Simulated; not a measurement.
# Nb9Pd18, PBE: a self-consistent calculation at fixed positions

Program: an electronic-structure code (development build), plane waves with its own PAW datasets. The cell is a slab in vacuum. It was generated, and needn't be a real material.

## Input

Lengths are in Å, energies in eV and positions fractional. Keys for the starting density, mixing and convergence are left out.

```yaml
crystal:
  lattice:
    - [3.701897, 0.0, 0.0]
    - [0.028585, 2.766677, 0.0]
    - [0.0, 0.0, 45.503248]
  atoms:
    - { symbol: Nb, position: [0.915189, 0.098185, 0.014486] }
    - { symbol: Nb, position: [0.3969, 0.648849, 0.104634] }
    - { symbol: Nb, position: [0.891738, 0.175303, 0.195211] }
    - { symbol: Nb, position: [0.353179, 0.712028, 0.286512] }
    - { symbol: Nb, position: [0.863808, 0.28903, 0.375176] }
    - { symbol: Nb, position: [0.332903, 0.82853, 0.466788] }
    - { symbol: Nb, position: [0.822588, 0.364929, 0.557927] }
    - { symbol: Nb, position: [0.302729, 0.929593, 0.648329] }
    - { symbol: Nb, position: [0.782034, 0.469751, 0.739711] }
    - { symbol: Pd, position: [0.910093, 0.126414, 0.076794] }
    - { symbol: Pd, position: [0.390137, 0.67686, 0.165316] }
    - { symbol: Pd, position: [0.882977, 0.234362, 0.257594] }
    - { symbol: Pd, position: [0.355097, 0.779354, 0.346417] }
    - { symbol: Pd, position: [0.850967, 0.313969, 0.437999] }
    - { symbol: Pd, position: [0.329911, 0.875338, 0.528707] }
    - { symbol: Pd, position: [0.808276, 0.414244, 0.61973] }
    - { symbol: Pd, position: [0.308856, 0.990948, 0.709067] }
    - { symbol: Pd, position: [0.789754, 0.507147, 0.799387] }
    - { symbol: Pd, position: [0.408295, 0.589295, 0.044441] }
    - { symbol: Pd, position: [0.898661, 0.131671, 0.134188] }
    - { symbol: Pd, position: [0.38784, 0.69147, 0.225122] }
    - { symbol: Pd, position: [0.866702, 0.255696, 0.316852] }
    - { symbol: Pd, position: [0.350235, 0.803696, 0.405786] }
    - { symbol: Pd, position: [0.833663, 0.335016, 0.49599] }
    - { symbol: Pd, position: [0.318979, 0.895607, 0.585956] }
    - { symbol: Pd, position: [0.799446, 0.459573, 0.676989] }
    - { symbol: Pd, position: [0.291717, 0.983961, 0.767935] }
kpoints:
  mp_grid: { grid: [5, 6, 1], shift: [0.0, 0.0, 0.0] }
magnetization:
  spin_polarized: false
scf:
  occupations: { method: fermi_dirac, width: 0.0789 }
  lower_state_search: "off"
hamiltonian:
  pseudopotentials: { kind: paw }
  xc: pbe
basis:
  ecutwfc: 420
```

## Result

- Free energy: -166485.3221 eV per cell, -6166.1230 eV per atom (its zero depends on the PAW datasets)
- Energy extrapolated to zero smearing: -166485.1175 eV per cell
- Valence electrons: 441
- k-points at the start of the run: 16
- Spin: not polarised

Electrons near each atom are the smooth valence density's integral over a sphere (radii in Å: Nb 1.40, Pd 1.40). The spheres may overlap, only waves up to 11 Å⁻¹ are summed, and the values aren't ionic charges.

| Atom | Electrons |
|---|---|
| Nb 1 | 11.35 |
| Nb 2 | 11.72 |
| Nb 3 | 11.63 |
| Nb 4 | 11.69 |
| Nb 5 | 11.68 |
| Nb 6 | 11.69 |
| Nb 7 | 11.70 |
| Nb 8 | 11.71 |
| Nb 9 | 11.65 |
| Pd 10 | 17.77 |
| Pd 11 | 17.73 |
| Pd 12 | 17.73 |
| Pd 13 | 17.81 |
| Pd 14 | 17.74 |
| Pd 15 | 17.73 |
| Pd 16 | 17.73 |
| Pd 17 | 17.70 |
| Pd 18 | 17.25 |
| Pd 19 | 17.65 |
| Pd 20 | 17.76 |
| Pd 21 | 17.69 |
| Pd 22 | 17.79 |
| Pd 23 | 17.69 |
| Pd 24 | 17.72 |
| Pd 25 | 17.75 |
| Pd 26 | 17.75 |
| Pd 27 | 17.66 |

Long-wave Fourier components of the smooth valence density, as its integral over the cell times exp(-iG·r), in electrons:

| h k l | d, Å | Re | Im |
|---|---|---|---|
| 0 0 1 | 45.503 | -80.0 | -51.0 |
| 0 0 2 | 22.752 | -33.8 | -71.4 |
| 0 0 3 | 15.168 | 7.50 | -56.8 |
| 0 0 4 | 11.376 | 18.2 | -25.6 |
| 0 0 5 | 9.101 | 5.32 | -0.85 |
| 0 0 6 | 7.584 | -8.73 | -0.06 |
| 0 0 7 | 6.500 | -15.7 | -13.9 |
| 0 0 8 | 5.688 | -7.15 | -21.2 |
| 0 0 9 | 5.056 | 8.66 | -18.2 |
| 0 0 10 | 4.550 | 2.00 | -7.37 |
| 0 0 11 | 4.137 | -21.1 | 25.0 |
| 0 0 12 | 3.792 | 3.87 | -5.97 |
| 1 0 0 | 3.702 | 5.40 | 3.97 |
| 1 0 1 | 3.689 | -2.04 | 0.56 |

This state isn't known to be the ground state.
